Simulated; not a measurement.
# V2O2Cl2, RPBE: a self-consistent calculation at fixed positions

Program: an electronic-structure code (development build), plane waves with its own PAW datasets. The cell is a known structure type with other elements put in, at an estimated volume. It was generated, and needn't be a real material.

## Input

Lengths are in Å, energies in eV and positions fractional. Keys for the starting density, mixing and convergence are left out.

```yaml
crystal:
  lattice:
    - [3.658803, 0.0, 0.0]
    - [0.0, 3.275961, 0.0]
    - [0.0, 0.0, 8.165673]
  atoms:
    - { symbol: V, position: [0.25, 0.25, 0.104], spin: 2, spin_axis: [0.49455, 0.42234, 0.75964] }
    - { symbol: V, position: [0.75, 0.75, 0.896], spin: 2, spin_axis: [-0.8627, -0.2787, 0.422] }
    - { symbol: O, position: [0.25, 0.75, 0.963] }
    - { symbol: O, position: [0.75, 0.25, 0.037] }
    - { symbol: Cl, position: [0.25, 0.75, 0.328] }
    - { symbol: Cl, position: [0.75, 0.25, 0.672] }
kpoints:
  mp_grid: { grid: [5, 6, 3], shift: [0.0, 0.5, 0.0] }
magnetization:
  noncollinear: true
  spin_orbit: false
scf:
  occupations: { method: gaussian, width: 0.1839 }
hamiltonian:
  pseudopotentials: { kind: paw }
  xc: rpbe
basis:
  ecutwfc: 420
```

## Result

- Free energy: -9143.8974 eV per cell, -1523.9829 eV per atom (its zero depends on the PAW datasets)
- Energy extrapolated to zero smearing: -9143.8542 eV per cell
- Valence electrons: 52
- k-points at the start of the run: 18
- Spin: spinor wavefunctions
- Total spin moment of the cell: about (-1.2, 0.5, 3.8) μB

Electrons near each atom are the smooth valence density's integral over a sphere (radii in Å: V 1.40, O 0.95, Cl 1.28). The spheres may overlap, only waves up to 11 Å⁻¹ are summed, and the values aren't ionic charges. The spin moments are the program's own, under a smooth weight round each atom that overlaps its neighbours', so an atom can show some of a neighbour's spin and they needn't add up to the total.

| Atom | Electrons | Spin moment (x, y, z), μB |
|---|---|---|
| V 1 | 12.87 | -0.51, 0.20, 1.62 |
| V 2 | 12.87 | -0.50, 0.20, 1.62 |
| O 3 | 5.85 | -0.11, 0.04, 0.37 |
| O 4 | 5.85 | -0.11, 0.04, 0.37 |
| Cl 5 | 6.24 | -0.01, 0.00, 0.02 |
| Cl 6 | 6.24 | -0.01, 0.00, 0.02 |

Long-wave Fourier components of the smooth valence density, as its integral over the cell times exp(-iG·r), in electrons:

| h k l | d, Å | Re | Im |
|---|---|---|---|
| 0 0 1 | 8.166 | 24.2 | 0.00 |
| 0 0 2 | 4.083 | 8.91 | 0.00 |
| 1 0 1 | 3.339 | -15.7 | 0.00 |
| 1 0 -1 | 3.339 | 15.7 | 0.00 |
| 0 1 1 | 3.040 | -5.83 | 0.00 |
| 0 1 -1 | 3.040 | 5.83 | 0.00 |
| 1 0 2 | 2.725 | -6.29 | 0.00 |
| 1 0 -2 | 2.725 | 6.29 | 0.00 |
| 0 0 3 | 2.722 | 6.66 | 0.00 |
| 0 1 2 | 2.555 | -22.1 | 0.00 |
| 0 1 -2 | 2.555 | 22.1 | 0.00 |
| 1 1 0 | 2.441 | -1.60 | 0.00 |
| 1 -1 0 | 2.441 | 1.60 | 0.00 |
| 1 1 1 | 2.338 | -5.64 | 0.00 |

This state isn't known to be the ground state.
